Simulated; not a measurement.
# PdCCa3, r2SCAN: a self-consistent calculation at fixed positions

Program: an electronic-structure code (development build), plane waves with its own PAW datasets. The cell is a crystal's, with a point defect. It was generated, and needn't be a real material.

## Input

Lengths are in Å, energies in eV and positions fractional. Keys for the starting density, mixing and convergence are left out.

```yaml
crystal:
  lattice:
    - [4.642846, 0.107724, 0.211864]
    - [0.107724, 4.671045, -0.064118]
    - [0.211864, -0.064118, 4.46769]
  atoms:
    - { symbol: Pd, position: [0.991267, 0.969312, 0.017617] }
    - { symbol: C, position: [0.513414, 0.549582, 0.490581] }
    - { symbol: Ca, position: [0.041642, 0.51357, 0.493438] }
    - { symbol: Ca, position: [0.51462, 0.967528, 0.50652] }
    - { symbol: Ca, position: [0.529694, 0.48312, 0.023916] }
kpoints:
  mp_grid: { grid: [4, 4, 4], shift: [0.5, 0.5, 0.5] }
magnetization:
  spin_polarized: false
scf:
  occupations: { method: cold, width: 0.0317 }
  lower_state_search: "off"
hamiltonian:
  pseudopotentials: { kind: paw }
  xc: r2scan
basis:
  ecutwfc: 500
```

## Result

- Free energy: -12700.3739 eV per cell, -2540.0748 eV per atom (its zero depends on the PAW datasets)
- Energy extrapolated to zero smearing: -12700.3741 eV per cell
- Valence electrons: 52
- k-points at the start of the run: 32
- Spin: not polarised

Electrons near each atom are the smooth valence density's integral over a sphere (radii in Å: Pd 1.40, C 1.06, Ca 1.40). The spheres may overlap, only waves up to 11 Å⁻¹ are summed, and the values aren't ionic charges.

| Atom | Electrons |
|---|---|
| Pd 1 | 17.29 |
| C 2 | 3.94 |
| Ca 3 | 8.76 |
| Ca 4 | 8.98 |
| Ca 5 | 8.86 |

Long-wave Fourier components of the smooth valence density, as its integral over the cell times exp(-iG·r), in electrons:

| h k l | d, Å | Re | Im |
|---|---|---|---|
| 0 1 0 | 4.666 | 3.71 | 5.38 |
| 1 0 0 | 4.624 | 3.76 | 1.28 |
| 0 0 1 | 4.452 | 3.71 | -2.95 |
| 1 0 1 | 3.369 | 10.1 | 1.78 |
| 1 1 0 | 3.366 | 9.34 | 2.89 |
| 0 1 -1 | 3.272 | 8.91 | -1.07 |
| 1 -1 0 | 3.208 | 9.11 | 0.02 |
| 0 1 1 | 3.172 | 9.09 | -0.66 |
| 1 0 -1 | 3.066 | 8.94 | 3.21 |
| 1 1 1 | 2.746 | 23.9 | -0.18 |
| 1 -1 1 | 2.716 | 23.0 | -7.89 |
| 1 1 -1 | 2.628 | 22.5 | 3.80 |
| 1 -1 -1 | 2.502 | 22.0 | -3.51 |
| 0 2 0 | 2.333 | 22.6 | 4.15 |

This state isn't known to be the ground state.
